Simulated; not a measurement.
# Fe2Mn4O8, r2SCAN: a self-consistent calculation at fixed positions

Program: an electronic-structure code (development build), plane waves with its own PAW datasets. The cell is a known structure type with other elements put in, at an estimated volume. It was generated, and needn't be a real material.

## Input

Lengths are in Å, energies in eV and positions fractional. Keys for the starting density, mixing and convergence are left out.

```yaml
crystal:
  lattice:
    - [0.0, 5.58580549, 0.0]
    - [5.58580549, 0.0, 0.0]
    - [2.79290225, 2.79290225, -4.52755502]
  atoms:
    - { symbol: Fe, position: [0.0, 0.0, 0.0] }
    - { symbol: Fe, position: [0.75, 0.25, 0.5] }
    - { symbol: Mn, position: [0.875, 0.625, 0.75] }
    - { symbol: Mn, position: [0.375, 0.625, 0.25] }
    - { symbol: Mn, position: [0.375, 0.625, 0.75] }
    - { symbol: Mn, position: [0.375, 0.125, 0.25] }
    - { symbol: O, position: [0.624, 0.377, 0.246] }
    - { symbol: O, position: [0.127, 0.38, 0.746] }
    - { symbol: O, position: [0.13, 0.377, 0.246] }
    - { symbol: O, position: [0.127, 0.874, 0.746] }
    - { symbol: O, position: [0.126, 0.873, 0.254] }
    - { symbol: O, position: [0.623, 0.376, 0.754] }
    - { symbol: O, position: [0.62, 0.873, 0.254] }
    - { symbol: O, position: [0.623, 0.87, 0.754] }
kpoints:
  mp_grid: { grid: [4, 4, 4], shift: [0.0, 0.0, 0.0] }
magnetization:
  spin_polarized: false
scf:
  occupations: { method: tetrahedron }
  lower_state_search: "off"
hamiltonian:
  pseudopotentials: { kind: paw }
  xc: r2scan
basis:
  ecutwfc: 500
```

## Result

- Free energy: -29129.7849 eV per cell, -2080.6989 eV per atom (its zero depends on the PAW datasets)
- Valence electrons: 140
- k-points at the start of the run: 13
- Spin: not polarised

Electrons near each atom are the smooth valence density's integral over a sphere (radii in Å: Fe 1.40, Mn 1.40, O 0.95). The spheres may overlap, only waves up to 11 Å⁻¹ are summed, and the values aren't ionic charges.

| Atom | Electrons |
|---|---|
| Fe 1 | 16.88 |
| Fe 2 | 16.88 |
| Mn 3 | 15.06 |
| Mn 4 | 15.06 |
| Mn 5 | 15.06 |
| Mn 6 | 15.06 |
| O 7 | 5.75 |
| O 8 | 5.75 |
| O 9 | 5.75 |
| O 10 | 5.75 |
| O 11 | 5.75 |
| O 12 | 5.75 |
| O 13 | 5.75 |
| O 14 | 5.75 |

Long-wave Fourier components of the smooth valence density, as its integral over the cell times exp(-iG·r), in electrons:

| h k l | d, Å | Re | Im |
|---|---|---|---|
| 0 1 0 | 4.754 | -4.70 | 4.70 |
| 0 1 1 | 4.754 | -4.70 | -4.70 |
| 1 0 0 | 4.754 | -4.70 | -4.70 |
| 1 0 1 | 4.754 | -4.70 | 4.70 |
| 1 1 0 | 2.976 | 22.5 | 0.00 |
| 1 1 2 | 2.976 | 22.5 | 0.00 |
| 1 -1 1 | 2.976 | 22.5 | 0.00 |
| 1 -1 -1 | 2.976 | 22.5 | 0.00 |
| 0 2 1 | 2.793 | 21.7 | 0.00 |
| 2 0 1 | 2.793 | 21.7 | 0.00 |
| 0 1 2 | 2.655 | 23.9 | -23.9 |
| 0 1 -1 | 2.655 | 23.9 | 23.9 |
| 1 0 2 | 2.655 | 23.9 | 23.9 |
| 1 0 -1 | 2.655 | 23.9 | -23.9 |

This state isn't known to be the ground state.
